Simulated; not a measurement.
# Mn2Br6Cs2, a composed functional: a self-consistent calculation at fixed positions

Program: an electronic-structure code (development build), plane waves with its own PAW datasets. The cell is a slab in vacuum. It was generated, and needn't be a real material.

## Input

Lengths are in Å, energies in eV and positions fractional. Keys for the starting density, mixing and convergence are left out.

```yaml
crystal:
  lattice:
    - [6.446584, 0.0, 0.0]
    - [-0.036053, 7.568348, 0.0]
    - [0.0, 0.0, 14.349779]
  atoms:
    - { symbol: Mn, position: [0.007762, 0.462222, 0.415037] }
    - { symbol: Mn, position: [0.506136, 0.450641, 0.422563] }
    - { symbol: Br, position: [0.259573, 0.188004, 0.033105] }
    - { symbol: Br, position: [0.758677, 0.961893, 0.102123] }
    - { symbol: Br, position: [0.249415, 0.725104, 0.038241] }
    - { symbol: Br, position: [0.75344, 0.224828, 0.354232] }
    - { symbol: Br, position: [0.26038, 0.45884, 0.280382] }
    - { symbol: Br, position: [0.764362, 0.681522, 0.352672] }
    - { symbol: Cs, position: [0.75273, 0.456243, 0.112645] }
    - { symbol: Cs, position: [0.252837, 0.950868, 0.266307] }
kpoints:
  mp_grid: { grid: [3, 3, 1], shift: [0.0, 0.0, 0.0] }
magnetization:
  spin_polarized: false
scf:
  occupations: { method: fermi_dirac, width: 0.0108 }
  lower_state_search: "off"
hamiltonian:
  pseudopotentials: { kind: paw }
  xc: { exchange: r2scan, correlation: pbe }
basis:
  ecutwfc: 500
```

## Result

- Free energy: -35933.2566 eV per cell, -3593.3257 eV per atom (its zero depends on the PAW datasets)
- Energy extrapolated to zero smearing: -35933.2556 eV per cell
- Valence electrons: 90
- k-points at the start of the run: 5
- Spin: not polarised

Electrons near each atom are the smooth valence density's integral over a sphere (radii in Å: Mn 1.40, Br 1.40, Cs 1.40). The spheres may overlap, only waves up to 11 Å⁻¹ are summed, and the values aren't ionic charges.

| Atom | Electrons |
|---|---|
| Mn 1 | 14.06 |
| Mn 2 | 13.98 |
| Br 3 | 5.92 |
| Br 4 | 5.97 |
| Br 5 | 5.93 |
| Br 6 | 6.12 |
| Br 7 | 6.11 |
| Br 8 | 6.14 |
| Cs 9 | 6.68 |
| Cs 10 | 6.68 |

Long-wave Fourier components of the smooth valence density, as the integral over the cell of the density times exp(-iG·r), in electrons:

| h k l | d, Å | Re | Im |
|---|---|---|---|
| 0 0 1 | 14.350 | -10.4 | -52.7 |
| 0 1 0 | 7.568 | -26.7 | -7.42 |
| 0 0 2 | 7.175 | 12.3 | 20.8 |
| 0 1 1 | 6.694 | 21.8 | 20.7 |
| 0 1 -1 | 6.694 | 28.7 | -6.92 |
| 1 0 0 | 6.447 | 0.28 | -0.15 |
| 1 0 1 | 5.880 | 2.16 | -7.47 |
| 1 0 -1 | 5.880 | -2.14 | -5.94 |
| 0 1 2 | 5.207 | -4.94 | -27.1 |
| 0 1 -2 | 5.207 | -18.2 | 19.3 |
| 1 -1 0 | 4.919 | -1.59 | -4.64 |
| 1 1 0 | 4.896 | 1.30 | -1.44 |
| 1 0 2 | 4.795 | -1.46 | 1.37 |
| 1 0 -2 | 4.795 | -0.40 | -0.14 |

This state isn't known to be the ground state. Spin polarisation was switched off, and a magnetic state may lie much lower.
